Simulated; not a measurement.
# ZnBa2, PBE: a self-consistent calculation at fixed positions

Program: an electronic-structure code (development build), plane waves with its own PAW datasets. The cell is a known structure type with other elements put in, at an estimated volume. It was generated, and needn't be a real material.

## Input

Lengths are in Å, energies in eV and positions fractional. Keys for the starting density, mixing and convergence are left out.

```yaml
crystal:
  lattice:
    - [0.0, 4.183489, 0.0]
    - [4.183489, 0.0, 0.0]
    - [2.091745, 2.091745, -7.442537]
  atoms:
    - { symbol: Zn, position: [0.0, 0.0, 0.0] }
    - { symbol: Ba, position: [0.37, 0.37, 0.26] }
    - { symbol: Ba, position: [0.63, 0.63, 0.74] }
kpoints:
  mp_grid: { grid: [5, 5, 3], shift: [0.0, 0.0, 0.5] }
magnetization:
  spin_polarized: false
scf:
  occupations: { method: fermi_dirac }
  lower_state_search: "off"
hamiltonian:
  pseudopotentials: { kind: paw }
  xc: pbe
basis:
  ecutwfc: 420
```

## Result

- Free energy: -15218.5905 eV per cell, -5072.8635 eV per atom (its zero depends on the PAW datasets)
- Energy extrapolated to zero smearing: -15218.5325 eV per cell
- Valence electrons: 32
- k-points at the start of the run: 24
- Spin: not polarised

Electrons near each atom are the smooth valence density's integral over a sphere (radii in Å: Zn 1.40, Ba 1.40). The spheres may overlap, only waves up to 11 Å⁻¹ are summed, and the values aren't ionic charges.

| Atom | Electrons |
|---|---|
| Zn 1 | 11.03 |
| Ba 2 | 7.33 |
| Ba 3 | 7.33 |

Long-wave Fourier components of the smooth valence density, as its integral over the cell times exp(-iG·r), in electrons:

| h k l | d, Å | Re | Im |
|---|---|---|---|
| 0 0 1 | 7.442 | 10.3 | 0.00 |
| 0 1 0 | 4.027 | 2.65 | 0.00 |
| 0 1 1 | 4.027 | 2.64 | 0.00 |
| 1 0 0 | 4.027 | 2.65 | 0.00 |
| 1 0 1 | 4.027 | 2.64 | 0.00 |
| 0 0 2 | 3.721 | 0.06 | 0.00 |
| 0 1 2 | 3.198 | 14.5 | 0.00 |
| 0 1 -1 | 3.198 | 14.5 | 0.00 |
| 1 0 2 | 3.198 | 14.5 | 0.00 |
| 1 0 -1 | 3.198 | 14.5 | 0.00 |
| 1 1 1 | 2.958 | 15.0 | 0.00 |
| 1 -1 0 | 2.958 | 15.0 | 0.00 |
| 1 1 0 | 2.749 | 7.49 | 0.00 |
| 1 1 2 | 2.749 | 7.49 | 0.00 |

This state isn't known to be the ground state.
